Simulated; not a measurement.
# CrYbO2, PBE: a self-consistent calculation at fixed positions

Program: an electronic-structure code (development build), plane waves with its own PAW datasets. The cell is a known structure type with other elements put in, at an estimated volume. It was generated, and needn't be a real material.

## Input

Lengths are in Å, energies in eV and positions fractional. Keys for the starting density, mixing and convergence are left out.

```yaml
crystal:
  lattice:
    - [1.75775776, 3.04452318, 0.0]
    - [-1.75775776, 3.04452318, 0.0]
    - [0.0, -2.02968146, 5.46857615]
  atoms:
    - { symbol: Cr, position: [0.0, 0.0, 0.0] }
    - { symbol: Yb, position: [0.5, 0.5, 0.5] }
    - { symbol: O, position: [0.108, 0.108, 0.324] }
    - { symbol: O, position: [0.892, 0.892, 0.676] }
kpoints:
  mp_grid: { grid: [6, 6, 4], shift: [0.0, 0.0, 0.0] }
magnetization:
  spin_polarized: true
scf:
  occupations: { method: fermi_dirac }
hamiltonian:
  pseudopotentials: { kind: paw }
  xc: pbe
basis:
  ecutwfc: 420
```

## Result

- Free energy: -18310.7450 eV per cell, -4577.6862 eV per atom (its zero depends on the PAW datasets)
- Energy extrapolated to zero smearing: -18310.6691 eV per cell
- Valence electrons: 50
- k-points at the start of the run: 47
- Spin: collinear
- Total spin moment of the cell: about 2.5 μB

Electrons near each atom are the smooth valence density's integral over a sphere (radii in Å: Cr 1.40, Yb 1.40, O 0.95). The spheres may overlap, only waves up to 11 Å⁻¹ are summed, and the values aren't ionic charges. The spin moments are the program's own, from other spheres that don't overlap.

| Atom | Electrons | Spin moment, μB |
|---|---|---|
| Cr 1 | 14.02 | 2.09 |
| Yb 2 | 22.31 | -0.45 |
| O 3 | 5.81 | -0.02 |
| O 4 | 5.81 | -0.02 |

Long-wave Fourier components of the smooth valence density, as its integral over the cell times exp(-iG·r), in electrons:

| h k l | d, Å | Re | Im |
|---|---|---|---|
| 0 0 1 | 5.469 | -13.7 | 0.00 |
| 1 1 -1 | 2.993 | -0.10 | 0.00 |
| 1 0 0 | 2.993 | -0.10 | 0.00 |
| 0 1 0 | 2.993 | -0.10 | 0.00 |
| 1 0 -1 | 2.854 | 26.8 | 0.00 |
| 1 1 0 | 2.854 | 26.8 | 0.00 |
| 0 1 -1 | 2.854 | 26.8 | 0.00 |
| 0 0 2 | 2.734 | 19.3 | 0.00 |
| 1 1 -2 | 2.445 | 15.3 | 0.00 |
| 0 1 1 | 2.445 | 15.3 | 0.00 |
| 1 0 1 | 2.445 | 15.3 | 0.00 |
| 1 0 -2 | 2.232 | -12.6 | 0.00 |
| 0 1 -2 | 2.232 | -12.6 | 0.00 |
| 1 1 1 | 2.232 | -12.6 | 0.00 |

This state isn't known to be the ground state.
